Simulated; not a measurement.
# KBAgPS4, PBE: a self-consistent calculation at fixed positions

Program: an electronic-structure code (development build), plane waves with its own PAW datasets. The cell is a crystal's, with a point defect. It was generated, and needn't be a real material.

## Input

Lengths are in Å, energies in eV and positions fractional. Keys for the starting density, mixing and convergence are left out.

```yaml
crystal:
  lattice:
    - [-3.231136, 3.215761, 3.820287]
    - [3.304455, -3.363154, 3.999873]
    - [3.291599, 3.423617, -3.940215]
  atoms:
    - { symbol: K, position: [0.499723, 0.479527, 0.985467] }
    - { symbol: B, position: [0.74975, 0.248839, 0.48915] }
    - { symbol: Ag, position: [0.296369, 0.778568, 0.539828] }
    - { symbol: P, position: [0.989953, 0.983836, 0.983331] }
    - { symbol: S, position: [0.319314, 0.302252, 0.347641] }
    - { symbol: S, position: [0.713006, 0.056457, 0.98984] }
    - { symbol: S, position: [0.985642, 0.960046, 0.681135] }
    - { symbol: S, position: [0.032542, 0.677633, 0.001768] }
kpoints:
  mp_grid: { grid: [4, 4, 4], shift: [0.5, 0.0, 0.0] }
magnetization:
  spin_polarized: false
scf:
  occupations: { method: fermi_dirac }
  lower_state_search: "off"
hamiltonian:
  pseudopotentials: { kind: paw }
  xc: pbe
basis:
  ecutwfc: 420
```

## Result

- Free energy: -13645.6322 eV per cell, -1705.7040 eV per atom (its zero depends on the PAW datasets)
- Energy extrapolated to zero smearing: -13645.6313 eV per cell
- Valence electrons: 60
- k-points at the start of the run: 32
- Spin: not polarised

Electrons near each atom are the smooth valence density's integral over a sphere (radii in Å: K 1.40, B 1.15, Ag 1.40, P 1.39, S 1.32). The spheres may overlap, only waves up to 11 Å⁻¹ are summed, and the values aren't ionic charges.

| Atom | Electrons |
|---|---|
| K 1 | 7.85 |
| B 2 | 1.98 |
| Ag 3 | 18.03 |
| P 4 | 6.72 |
| S 5 | 5.47 |
| S 6 | 5.86 |
| S 7 | 5.81 |
| S 8 | 5.50 |

Long-wave Fourier components of the smooth valence density, as its integral over the cell times exp(-iG·r), in electrons:

| h k l | d, Å | Re | Im |
|---|---|---|---|
| 0 1 -1 | 5.153 | 3.30 | -15.3 |
| 0 1 0 | 5.088 | 4.52 | 12.6 |
| 1 0 -1 | 4.994 | 3.48 | 14.6 |
| 1 0 0 | 4.968 | -2.31 | -13.4 |
| 0 0 1 | 4.722 | -3.14 | 5.41 |
| 1 -1 0 | 4.634 | -4.37 | -0.12 |
| 1 1 -1 | 3.908 | -8.47 | 3.56 |
| 1 -1 1 | 3.317 | 14.9 | -4.09 |
| 1 -1 -1 | 3.297 | 15.5 | 0.58 |
| 0 2 -1 | 3.047 | 21.1 | -9.89 |
| 1 1 -2 | 3.030 | 20.6 | 7.50 |
| 1 1 0 | 2.991 | 19.3 | 3.07 |
| 2 0 -1 | 2.931 | 18.0 | -11.4 |
| 0 1 -2 | 2.813 | -10.0 | 14.3 |

This state isn't known to be the ground state.
